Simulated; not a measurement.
# AsH3, PBE: a self-consistent calculation at fixed positions

Program: an electronic-structure code (development build), plane waves with its own PAW datasets. The system is an isolated atom, molecule or cluster in a periodic box.

## Input

Lengths are in Å, energies in eV and positions fractional. Keys for the starting density, mixing and convergence are left out.

```yaml
crystal:
  lattice:
    - [10.47262, 0.0, 0.0]
    - [0.0, 11.388739, 0.0]
    - [0.0, 0.0, 11.421344]
  atoms:
    - { symbol: As, position: [0.555289363, 0.533978707, 0.511765421] }
    - { symbol: H, position: [0.444710637, 0.547831493, 0.592229666] }
    - { symbol: H, position: [0.527111269, 0.408937765, 0.476857327] }
    - { symbol: H, position: [0.499769832, 0.591062235, 0.407770334] }
kpoints:
  mp_grid: { grid: [1, 1, 1], shift: [0.0, 0.0, 0.0] }
magnetization:
  spin_polarized: false
scf:
  occupations: { method: fixed }
  lower_state_search: "off"
hamiltonian:
  pseudopotentials: { kind: paw }
  xc: pbe
basis:
  ecutwfc: 420
```

## Result

- Free energy: -4903.2453 eV per cell, -1225.8113 eV per atom (its zero depends on the PAW datasets)
- Valence electrons: 18
- k-points at the start of the run: 1
- Spin: not polarised

Electrons near each atom are the smooth valence density's integral over a sphere (radii in Å: As 1.40, H 0.66). The spheres may overlap, only waves up to 11 Å⁻¹ are summed, and the values aren't ionic charges.

| Atom | Electrons |
|---|---|
| As 1 | 14.56 |
| H 2 | 0.72 |
| H 3 | 0.70 |
| H 4 | 0.73 |

Long-wave Fourier components of the smooth valence density, as its integral over the cell times exp(-iG·r), in electrons:

| h k l | d, Å | Re | Im |
|---|---|---|---|
| 0 0 1 | 11.421 | -17.1 | 0.94 |
| 0 1 0 | 11.389 | -16.7 | 3.37 |
| 1 0 0 | 10.473 | -16.3 | 4.76 |
| 0 1 1 | 8.065 | 15.7 | -4.10 |
| 0 1 -1 | 8.065 | 16.1 | -2.16 |
| 1 0 1 | 7.719 | 15.3 | -5.45 |
| 1 0 -1 | 7.719 | 15.7 | -3.85 |
| 1 1 0 | 7.709 | 14.3 | -7.52 |
| 1 -1 0 | 7.709 | 16.0 | -1.46 |
| 1 1 1 | 6.390 | -13.2 | 8.00 |
| 1 1 -1 | 6.390 | -13.9 | 6.43 |
| 1 -1 1 | 6.390 | -15.2 | 2.45 |
| 1 -1 -1 | 6.390 | -15.3 | 0.69 |
| 0 0 2 | 5.711 | 14.7 | -1.72 |

This state isn't known to be the ground state.
